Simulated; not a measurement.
# Ti8O16, PBE +U: a self-consistent calculation at fixed positions

Program: an electronic-structure code (development build), plane waves with its own PAW datasets. The cell is a crystal's, with a point defect. It was generated, and needn't be a real material.

## Input

Lengths are in Å, energies in eV and positions fractional. Keys for the starting density, mixing and convergence are left out.

```yaml
crystal:
  lattice:
    - [4.55976133, 4.55976133, 0.0]
    - [-4.55976133, 4.55976133, 0.0]
    - [0.0, 0.0, 5.88209212]
  atoms:
    - { symbol: Ti, position: [0.0, 0.0, 0.0], spin: 1.0 }
    - { symbol: Ti, position: [0.0, 0.0, 0.5] }
    - { symbol: Ti, position: [0.5, 0.5, 0.0] }
    - { symbol: Ti, position: [0.5, 0.5, 0.5] }
    - { symbol: Ti, position: [0.5, 0.0, 0.25] }
    - { symbol: Ti, position: [0.5, 0.0, 0.75] }
    - { symbol: Ti, position: [0.0, 0.5, 0.25] }
    - { symbol: Ti, position: [0.0, 0.5, 0.75] }
    - { symbol: O, position: [0.31840271, 0.0, 0.0] }
    - { symbol: O, position: [0.304, 0.0, 0.5] }
    - { symbol: O, position: [0.804, 0.5, 0.0] }
    - { symbol: O, position: [0.804, 0.5, 0.5] }
    - { symbol: O, position: [0.68159729, 0.0, 0.0] }
    - { symbol: O, position: [0.696, 0.0, 0.5] }
    - { symbol: O, position: [0.196, 0.5, 0.0] }
    - { symbol: O, position: [0.196, 0.5, 0.5] }
    - { symbol: O, position: [0.5, 0.696, 0.25] }
    - { symbol: O, position: [0.5, 0.696, 0.75] }
    - { symbol: O, position: [0.0, 0.205387937, 0.261974409] }
    - { symbol: O, position: [0.0, 0.205387937, 0.738025591] }
    - { symbol: O, position: [0.5, 0.304, 0.25] }
    - { symbol: O, position: [0.5, 0.304, 0.75] }
    - { symbol: O, position: [0.0, 0.794612063, 0.261974409] }
    - { symbol: O, position: [0.0, 0.794612063, 0.738025591] }
kpoints:
  mp_grid: { grid: [3, 3, 3], shift: [0.5, 0.5, 0.0] }
magnetization:
  spin_polarized: true
scf:
  occupations: { method: fermi_dirac }
hamiltonian:
  pseudopotentials: { kind: paw }
  xc: pbe
  hubbard:
    projectors: all-electron-ortho-atomic
    sites: [{ species: Ti, l: d, u_eff: 3.7 }]
basis:
  ecutwfc: 420
total_charge: -1
```

## Result

- Free energy: -29072.0741 eV per cell, -1211.3364 eV per atom (its zero depends on the PAW datasets)
- Energy extrapolated to zero smearing: -29072.0696 eV per cell
- Valence electrons: 193
- k-points at the start of the run: 8
- Spin: collinear
- Total spin moment of the cell: about 1.0 μB

Electrons near each atom are the smooth valence density's integral over a sphere (radii in Å: Ti 1.40, O 0.95). The spheres may overlap, only waves up to 11 Å⁻¹ are summed, and the values aren't ionic charges. The spin moments are the program's own, from other spheres that don't overlap.

| Atom | Electrons | Spin moment, μB |
|---|---|---|
| Ti 1 | 11.49 | 0.68 |
| Ti 2 | 12.12 | 0.02 |
| Ti 3 | 12.03 | 0.00 |
| Ti 4 | 12.03 | 0.00 |
| Ti 5 | 12.24 | 0.00 |
| Ti 6 | 12.24 | 0.00 |
| Ti 7 | 12.22 | 0.01 |
| Ti 8 | 12.22 | 0.01 |
| O 9 | 5.86 | -0.01 |
| O 10 | 5.84 | 0.00 |
| O 11 | 5.84 | 0.00 |
| O 12 | 5.84 | 0.00 |
| O 13 | 5.86 | -0.01 |
| O 14 | 5.84 | 0.00 |
| O 15 | 5.84 | 0.00 |
| O 16 | 5.84 | 0.00 |
| O 17 | 5.83 | 0.00 |
| O 18 | 5.83 | 0.00 |
| O 19 | 5.83 | 0.00 |
| O 20 | 5.83 | 0.00 |
| O 21 | 5.83 | 0.00 |
| O 22 | 5.83 | 0.00 |
| O 23 | 5.83 | 0.00 |
| O 24 | 5.83 | 0.00 |

Long-wave Fourier components of the smooth valence density, as its integral over the cell times exp(-iG·r), in electrons:

| h k l | d, Å | Re | Im |
|---|---|---|---|
| 0 1 0 | 6.449 | -1.22 | 0.00 |
| 1 0 0 | 6.449 | -0.76 | 0.00 |
| 0 0 1 | 5.882 | -1.67 | 0.00 |
| 1 1 0 | 4.560 | -2.03 | 0.00 |
| 1 -1 0 | 4.560 | -2.03 | 0.00 |
| 0 1 1 | 4.346 | -0.36 | 0.00 |
| 0 1 -1 | 4.346 | -0.36 | 0.00 |
| 1 0 1 | 4.346 | -2.42 | 0.00 |
| 1 0 -1 | 4.346 | -2.42 | 0.00 |
| 1 1 1 | 3.604 | -1.16 | 0.00 |
| 1 1 -1 | 3.604 | -1.16 | 0.00 |
| 1 -1 1 | 3.604 | -1.16 | 0.00 |
| 1 -1 -1 | 3.604 | -1.16 | 0.00 |
| 0 2 0 | 3.224 | 66.7 | 0.00 |

This state isn't known to be the ground state.
